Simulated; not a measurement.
# Te2CuAu, PBE: a self-consistent calculation at fixed positions

Program: an electronic-structure code (development build), plane waves with its own PAW datasets. The cell is a known structure type with other elements put in, then strained and with its atoms displaced. It was generated, and needn't be a real material.

## Input

Lengths are in Å, energies in eV and positions fractional. Keys for the starting density, mixing and convergence are left out.

```yaml
crystal:
  lattice:
    - [3.009101, -0.007613, 0.02079]
    - [-0.009882, 4.009951, 0.03004]
    - [0.045811, 0.050994, 6.635762]
  atoms:
    - { symbol: Te, position: [0.514844, 0.504552, 0.807419] }
    - { symbol: Cu, position: [0.506418, 0.916757, 0.550404] }
    - { symbol: Au, position: [0.000275, 0.505663, 0.422577] }
    - { symbol: Te, position: [0.02852, 0.017776, 0.256648] }
kpoints:
  mp_grid: { grid: [6, 5, 3], shift: [0.0, 0.0, 0.0] }
magnetization:
  spin_polarized: false
scf:
  occupations: { method: fermi_dirac }
  lower_state_search: "off"
hamiltonian:
  pseudopotentials: { kind: paw }
  xc: pbe
basis:
  ecutwfc: 420
```

## Result

- Free energy: -33730.5402 eV per cell, -8432.6350 eV per atom (its zero depends on the PAW datasets)
- Energy extrapolated to zero smearing: -33730.5244 eV per cell
- Valence electrons: 70
- k-points at the start of the run: 46
- Spin: not polarised

Electrons near each atom are the smooth valence density's integral over a sphere (radii in Å: Te 1.40, Cu 1.40, Au 1.40). The spheres may overlap, only waves up to 11 Å⁻¹ are summed, and the values aren't ionic charges.

| Atom | Electrons |
|---|---|
| Te 1 | 14.17 |
| Cu 2 | 19.26 |
| Au 3 | 18.63 |
| Te 4 | 14.82 |

Long-wave Fourier components of the smooth valence density, as its integral over the cell times exp(-iG·r), in electrons:

| h k l | d, Å | Re | Im |
|---|---|---|---|
| 0 0 1 | 6.635 | -27.6 | -3.27 |
| 0 1 0 | 4.010 | -0.31 | 7.66 |
| 0 1 1 | 3.455 | -8.88 | -17.5 |
| 0 1 -1 | 3.409 | -1.65 | 2.19 |
| 0 0 2 | 3.317 | 1.60 | 9.09 |
| 1 0 0 | 3.009 | -3.02 | -0.23 |
| 1 0 1 | 2.755 | -2.14 | -26.2 |
| 1 0 -1 | 2.726 | 2.88 | 25.6 |
| 0 1 2 | 2.575 | 5.46 | -13.5 |
| 0 1 -2 | 2.537 | -1.73 | 25.9 |
| 1 -1 0 | 2.413 | -5.12 | 5.65 |
| 1 1 0 | 2.401 | -5.97 | -8.77 |
| 1 1 1 | 2.272 | 21.0 | 5.41 |
| 1 -1 1 | 2.269 | 17.5 | -5.95 |

This state isn't known to be the ground state.
